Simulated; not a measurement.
# Bi4Cm4, r2SCAN: a self-consistent calculation at fixed positions

Program: an electronic-structure code (development build), plane waves with its own PAW datasets. The cell is strained, with displaced atoms. It was generated, and needn't be a real material.

## Input

Lengths are in Å, energies in eV and positions fractional. Keys for the starting density, mixing and convergence are left out.

```yaml
crystal:
  lattice:
    - [-3.266813, 3.248, 6.483408]
    - [3.277366, -3.217011, 6.47319]
    - [3.264009, 3.224426, 0.010385]
  atoms:
    - { symbol: Bi, position: [0.007593, 0.972627, 0.987498], spin: 0.0 }
    - { symbol: Bi, position: [0.993568, 0.505093, 0.486797], spin: 0.0 }
    - { symbol: Bi, position: [0.496852, 0.012047, 0.505053], spin: 0.0 }
    - { symbol: Bi, position: [0.511791, 0.507304, 0.005567], spin: 0.0 }
    - { symbol: Cm, position: [0.249265, 0.264749, 0.997234], spin: 7.0 }
    - { symbol: Cm, position: [0.254626, 0.765128, 0.520353], spin: 7.0 }
    - { symbol: Cm, position: [0.763086, 0.254888, 0.466312], spin: 7.0 }
    - { symbol: Cm, position: [0.763509, 0.747169, 0.025754], spin: 7.0 }
kpoints:
  mp_grid: { grid: [3, 3, 4], shift: [0.5, 0.0, 0.0] }
magnetization:
  spin_polarized: true
scf:
  occupations: { method: gaussian, width: 0.0281 }
hamiltonian:
  pseudopotentials: { kind: paw }
  xc: r2scan
basis:
  ecutwfc: 500
```

## Result

- Free energy: -114449.0431 eV per cell, -14306.1304 eV per atom (its zero depends on the PAW datasets)
- Energy extrapolated to zero smearing: -114449.0429 eV per cell
- Valence electrons: 132
- k-points at the start of the run: 19
- Spin: collinear
- Total spin moment of the cell: about 28.0 μB

Electrons near each atom are the smooth valence density's integral over a sphere (radii in Å: Bi 1.40, Cm 1.40). The spheres may overlap, only waves up to 11 Å⁻¹ are summed, and the values aren't ionic charges. The spin moments are the program's own, from other spheres that don't overlap.

| Atom | Electrons | Spin moment, μB |
|---|---|---|
| Bi 1 | 13.12 | -0.09 |
| Bi 2 | 13.13 | -0.09 |
| Bi 3 | 13.07 | -0.10 |
| Bi 4 | 13.08 | -0.10 |
| Cm 5 | 15.21 | 6.92 |
| Cm 6 | 15.26 | 6.84 |
| Cm 7 | 15.23 | 6.89 |
| Cm 8 | 15.28 | 6.83 |

Long-wave Fourier components of the smooth valence density, as its integral over the cell times exp(-iG·r), in electrons:

| h k l | d, Å | Re | Im |
|---|---|---|---|
| 1 0 0 | 7.508 | 2.24 | 0.53 |
| 0 1 0 | 7.492 | -0.93 | 2.35 |
| 1 1 0 | 6.478 | -0.29 | -0.57 |
| 1 -1 0 | 4.599 | -0.28 | -4.96 |
| 0 0 1 | 4.588 | 0.22 | -3.08 |
| 0 1 1 | 3.935 | -4.22 | 5.02 |
| 1 0 -1 | 3.928 | -5.81 | 0.53 |
| 2 1 0 | 3.913 | -0.16 | 1.86 |
| 1 2 0 | 3.906 | 2.24 | 5.40 |
| 1 0 1 | 3.902 | 6.71 | -0.32 |
| 0 1 -1 | 3.891 | -0.28 | -0.12 |
| 2 0 0 | 3.754 | -6.70 | 3.21 |
| 1 1 1 | 3.752 | -6.47 | 5.71 |
| 0 2 0 | 3.746 | -7.13 | 4.93 |

This state isn't known to be the ground state. An open f shell has many self-consistent states, and a run often ends in a higher one.
